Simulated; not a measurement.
# Eu2Ca2, PBE +U: a self-consistent calculation at fixed positions

Program: an electronic-structure code (development build), plane waves with its own PAW datasets. The cell is a known structure type with other elements put in, at an estimated volume. It was generated, and needn't be a real material.

## Input

Lengths are in Å, energies in eV and positions fractional. Keys for the starting density, mixing and convergence are left out.

```yaml
crystal:
  lattice:
    - [2.81748984, 5.63497968, 2.81748984]
    - [2.81748984, 0.0, 2.81748984]
    - [-2.81748984, 0.0, 2.81748984]
  atoms:
    - { symbol: Eu, position: [0.0, 0.0, 0.0], spin: 7.0 }
    - { symbol: Eu, position: [0.5, 0.0, 0.5], spin: -7.0 }
    - { symbol: Ca, position: [0.0, 0.5, 0.5] }
    - { symbol: Ca, position: [0.5, 0.5, 0.0] }
kpoints:
  mp_grid: { grid: [3, 6, 5], shift: [0.5, 0.0, 0.5] }
magnetization:
  spin_polarized: true
scf:
  occupations: { method: cold, width: 0.1762 }
hamiltonian:
  pseudopotentials: { kind: paw }
  xc: pbe
  hubbard:
    projectors: all-electron-ortho-atomic
    sites: [{ species: Eu, l: f, u_eff: 4.57 }]
basis:
  ecutwfc: 420
```

## Result

- Free energy: -21160.2039 eV per cell, -5290.0510 eV per atom (its zero depends on the PAW datasets)
- Energy extrapolated to zero smearing: -21160.2085 eV per cell
- Valence electrons: 54
- k-points at the start of the run: 46 (the crystal's symmetry wasn't imposed)
- Spin: collinear
- Total spin moment of the cell: about 0.0 μB

Electrons near each atom are the smooth valence density's integral over a sphere (radii in Å: Eu 1.40, Ca 1.40). The spheres may overlap, only waves up to 11 Å⁻¹ are summed, and the values aren't ionic charges. The spin moments are the program's own, from other spheres that don't overlap.

| Atom | Electrons | Spin moment, μB |
|---|---|---|
| Eu 1 | 15.20 | 6.90 |
| Eu 2 | 15.20 | -6.90 |
| Ca 3 | 8.93 | 0.07 |
| Ca 4 | 8.93 | -0.07 |

Long-wave Fourier components of the smooth valence density, as its integral over the cell times exp(-iG·r), in electrons:

| h k l | d, Å | Re | Im |
|---|---|---|---|
| 0 1 0 | 3.253 | 8.86 | 0.00 |
| 1 0 1 | 3.253 | 8.86 | 0.00 |
| 1 0 -1 | 3.253 | 8.86 | 0.00 |
| 2 1 0 | 3.253 | 8.86 | 0.00 |
| 1 1 1 | 2.817 | 28.7 | 0.00 |
| 1 1 -1 | 2.817 | 28.7 | 0.00 |
| 2 0 0 | 2.817 | 28.6 | 0.00 |
| 0 0 2 | 1.992 | 19.2 | 0.00 |
| 1 -1 1 | 1.992 | 19.3 | 0.00 |
| 1 -1 -1 | 1.992 | 19.3 | 0.00 |
| 2 2 0 | 1.992 | 19.2 | 0.00 |
| 3 1 1 | 1.992 | 19.3 | 0.00 |
| 3 1 -1 | 1.992 | 19.3 | 0.00 |
| 0 1 2 | 1.699 | 3.46 | 0.00 |

This state isn't known to be the ground state.
